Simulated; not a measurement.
# Cu2Ag2Se2, r2SCAN: a self-consistent calculation at fixed positions

Program: an electronic-structure code (development build), plane waves with its own PAW datasets. The cell matches entry 9008069 of the Crystallography Open Database, at 1.008 times its volume per atom.

## Input

Lengths are in Å, energies in eV and positions fractional. Keys for the starting density, mixing and convergence are left out.

```yaml
crystal:
  lattice:
    - [4.115981, 0.0, 0.0]
    - [0.0, 4.080887, 0.0]
    - [0.0, 0.0, 6.326879]
  atoms:
    - { symbol: Cu, position: [0.25, 0.75, 0.105] }
    - { symbol: Cu, position: [0.75, 0.25, 0.895] }
    - { symbol: Ag, position: [0.25, 0.25, 0.449] }
    - { symbol: Ag, position: [0.75, 0.75, 0.551] }
    - { symbol: Se, position: [0.25, 0.25, 0.873] }
    - { symbol: Se, position: [0.75, 0.75, 0.127] }
kpoints:
  mp_grid: { grid: [5, 5, 3], shift: [0.5, 0.5, 0.0] }
magnetization:
  spin_polarized: false
scf:
  occupations: { method: gaussian, width: 0.1561 }
  lower_state_search: "off"
hamiltonian:
  pseudopotentials: { kind: paw }
  xc: r2scan
basis:
  ecutwfc: 500
```

## Result

- Free energy: -39423.6314 eV per cell, -6570.6052 eV per atom (its zero depends on the PAW datasets)
- Energy extrapolated to zero smearing: -39423.6206 eV per cell
- Valence electrons: 108
- k-points at the start of the run: 18
- Spin: not polarised

Electrons near each atom are the smooth valence density's integral over a sphere (radii in Å: Cu 1.40, Ag 1.40, Se 1.40). The spheres may overlap, only waves up to 11 Å⁻¹ are summed, and the values aren't ionic charges.

| Atom | Electrons |
|---|---|
| Cu 1 | 19.34 |
| Cu 2 | 19.34 |
| Ag 3 | 17.92 |
| Ag 4 | 17.92 |
| Se 5 | 15.71 |
| Se 6 | 15.71 |

Long-wave Fourier components of the smooth valence density, as the integral over the cell of the density times exp(-iG·r), in electrons:

| h k l | d, Å | Re | Im |
|---|---|---|---|
| 0 0 1 | 6.327 | 15.7 | 0.00 |
| 1 0 1 | 3.450 | -10.6 | 0.00 |
| 1 0 -1 | 3.450 | 10.6 | 0.00 |
| 0 1 1 | 3.429 | 27.1 | 0.00 |
| 0 1 -1 | 3.429 | -27.1 | 0.00 |
| 0 0 2 | 3.163 | 27.8 | 0.00 |
| 1 1 0 | 2.898 | -17.2 | 0.00 |
| 1 -1 0 | 2.898 | 17.2 | 0.00 |
| 1 1 1 | 2.635 | 29.4 | 0.00 |
| 1 1 -1 | 2.635 | 29.4 | 0.00 |
| 1 -1 1 | 2.635 | -29.4 | 0.00 |
| 1 -1 -1 | 2.635 | -29.4 | 0.00 |
| 1 0 2 | 2.508 | 6.41 | 0.00 |
| 1 0 -2 | 2.508 | -6.41 | 0.00 |

This state isn't known to be the ground state.
